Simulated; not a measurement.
# Lu2O2, a composed functional: a self-consistent calculation at fixed positions

Program: an electronic-structure code (development build), plane waves with its own PAW datasets. The cell is a known structure type with other elements put in, then strained and with its atoms displaced. It was generated, and needn't be a real material.

## Input

Lengths are in Å, energies in eV and positions fractional. Keys for the starting density, mixing and convergence are left out.

```yaml
crystal:
  lattice:
    - [3.322673, -0.000967, -0.013346]
    - [-1.662174, 2.896508, 0.016801]
    - [-0.021652, 0.018972, 5.436279]
  atoms:
    - { symbol: Lu, position: [0.328283, 0.685491, 0.013089] }
    - { symbol: Lu, position: [0.675777, 0.368079, 0.523596] }
    - { symbol: O, position: [0.312527, 0.614906, 0.392329] }
    - { symbol: O, position: [0.666628, 0.370354, 0.899461] }
kpoints:
  mp_grid: { grid: [6, 6, 4], shift: [0.5, 0.0, 0.5] }
magnetization:
  spin_polarized: false
scf:
  occupations: { method: fermi_dirac, width: 0.1097 }
  lower_state_search: "off"
hamiltonian:
  pseudopotentials: { kind: paw }
  xc: { exchange: b88, correlation: pbe }
basis:
  ecutwfc: 420
```

## Result

- Free energy: -30674.1807 eV per cell, -7668.5452 eV per atom (its zero depends on the PAW datasets)
- Energy extrapolated to zero smearing: -30674.1293 eV per cell
- Valence electrons: 62
- k-points at the start of the run: 72
- Spin: not polarised

Electrons near each atom are the smooth valence density's integral over a sphere (radii in Å: Lu 1.40, O 0.95). The spheres may overlap, only waves up to 11 Å⁻¹ are summed, and the values aren't ionic charges.

| Atom | Electrons |
|---|---|
| Lu 1 | 23.78 |
| Lu 2 | 23.85 |
| O 3 | 5.94 |
| O 4 | 5.95 |

Long-wave Fourier components of the smooth valence density, as the integral over the cell of the density times exp(-iG·r), in electrons:

| h k l | d, Å | Re | Im |
|---|---|---|---|
| 0 0 1 | 5.436 | 0.28 | 1.27 |
| 0 1 0 | 2.896 | -24.3 | 2.79 |
| 1 -1 0 | 2.883 | -19.1 | -2.64 |
| 1 0 0 | 2.881 | -19.3 | -0.06 |
| 0 0 2 | 2.718 | 33.8 | 0.69 |
| 0 1 1 | 2.563 | 10.7 | 20.5 |
| 1 -1 -1 | 2.558 | -12.0 | 20.4 |
| 1 0 -1 | 2.550 | 6.74 | -21.1 |
| 0 1 -1 | 2.549 | -1.87 | 21.9 |
| 1 0 1 | 2.542 | -8.41 | -22.3 |
| 1 -1 1 | 2.536 | 3.68 | 20.4 |
| 0 1 2 | 1.989 | -14.8 | 1.23 |
| 1 -1 -2 | 1.988 | -10.6 | -2.56 |
| 1 0 -2 | 1.981 | -13.6 | 0.03 |

This state isn't known to be the ground state.
